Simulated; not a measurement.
# Mg4Ce3, PBE: a self-consistent calculation at fixed positions

Program: an electronic-structure code (development build), plane waves with its own PAW datasets. The cell is a crystal's, with a point defect. It was generated, and needn't be a real material.

## Input

Lengths are in Å, energies in eV and positions fractional. Keys for the starting density, mixing and convergence are left out.

```yaml
crystal:
  lattice:
    - [7.782197, 3.756669, 0.054353]
    - [-0.034797, 7.582934, -0.035495]
    - [0.03605, -0.017747, 4.000785]
  atoms:
    - { symbol: Mg, position: [0.9858, 0.001454, 0.050965] }
    - { symbol: Mg, position: [0.989929, 0.479831, 0.945622] }
    - { symbol: Mg, position: [0.51243, 0.259806, 0.032994] }
    - { symbol: Mg, position: [0.471048, 0.748104, 0.015214] }
    - { symbol: Ce, position: [0.22494, 0.633127, 0.514432] }
    - { symbol: Ce, position: [0.75328, 0.38115, 0.578732] }
    - { symbol: Ce, position: [0.754519, 0.875717, 0.350695] }
kpoints:
  mp_grid: { grid: [3, 3, 5], shift: [0.5, 0.0, 0.5] }
magnetization:
  spin_polarized: false
scf:
  occupations: { method: fermi_dirac }
  lower_state_search: "off"
hamiltonian:
  pseudopotentials: { kind: paw }
  xc: pbe
basis:
  ecutwfc: 420
```

## Result

- Free energy: -27418.9927 eV per cell, -3916.9990 eV per atom (its zero depends on the PAW datasets)
- Energy extrapolated to zero smearing: -27418.5163 eV per cell
- Valence electrons: 76
- k-points at the start of the run: 23
- Spin: not polarised

Electrons near each atom are the smooth valence density's integral over a sphere (radii in Å: Mg 1.40, Ce 1.40). The spheres may overlap, only waves up to 11 Å⁻¹ are summed, and the values aren't ionic charges.

| Atom | Electrons |
|---|---|
| Mg 1 | 8.95 |
| Mg 2 | 8.93 |
| Mg 3 | 8.88 |
| Mg 4 | 8.85 |
| Ce 5 | 9.30 |
| Ce 6 | 9.33 |
| Ce 7 | 9.35 |

Long-wave Fourier components of the smooth valence density, as its integral over the cell times exp(-iG·r), in electrons:

| h k l | d, Å | Re | Im |
|---|---|---|---|
| 1 0 0 | 7.798 | 2.27 | 10.8 |
| 0 1 0 | 6.843 | -7.34 | 6.24 |
| 1 1 0 | 6.795 | 9.10 | 6.47 |
| 1 -1 0 | 4.306 | -7.31 | 4.77 |
| 2 1 0 | 4.270 | 1.58 | -4.57 |
| 0 0 1 | 4.000 | 14.3 | -3.87 |
| 2 0 0 | 3.899 | 11.5 | 2.67 |
| 1 2 0 | 3.791 | 11.5 | 3.61 |
| 1 0 1 | 3.586 | 0.92 | -0.10 |
| 1 0 -1 | 3.533 | -4.06 | -4.76 |
| 0 1 -1 | 3.478 | 0.42 | 6.43 |
| 1 1 -1 | 3.447 | -8.16 | -3.72 |
| 1 1 1 | 3.447 | 4.60 | -3.94 |
| 0 1 1 | 3.429 | 8.43 | -14.0 |

This state isn't known to be the ground state.
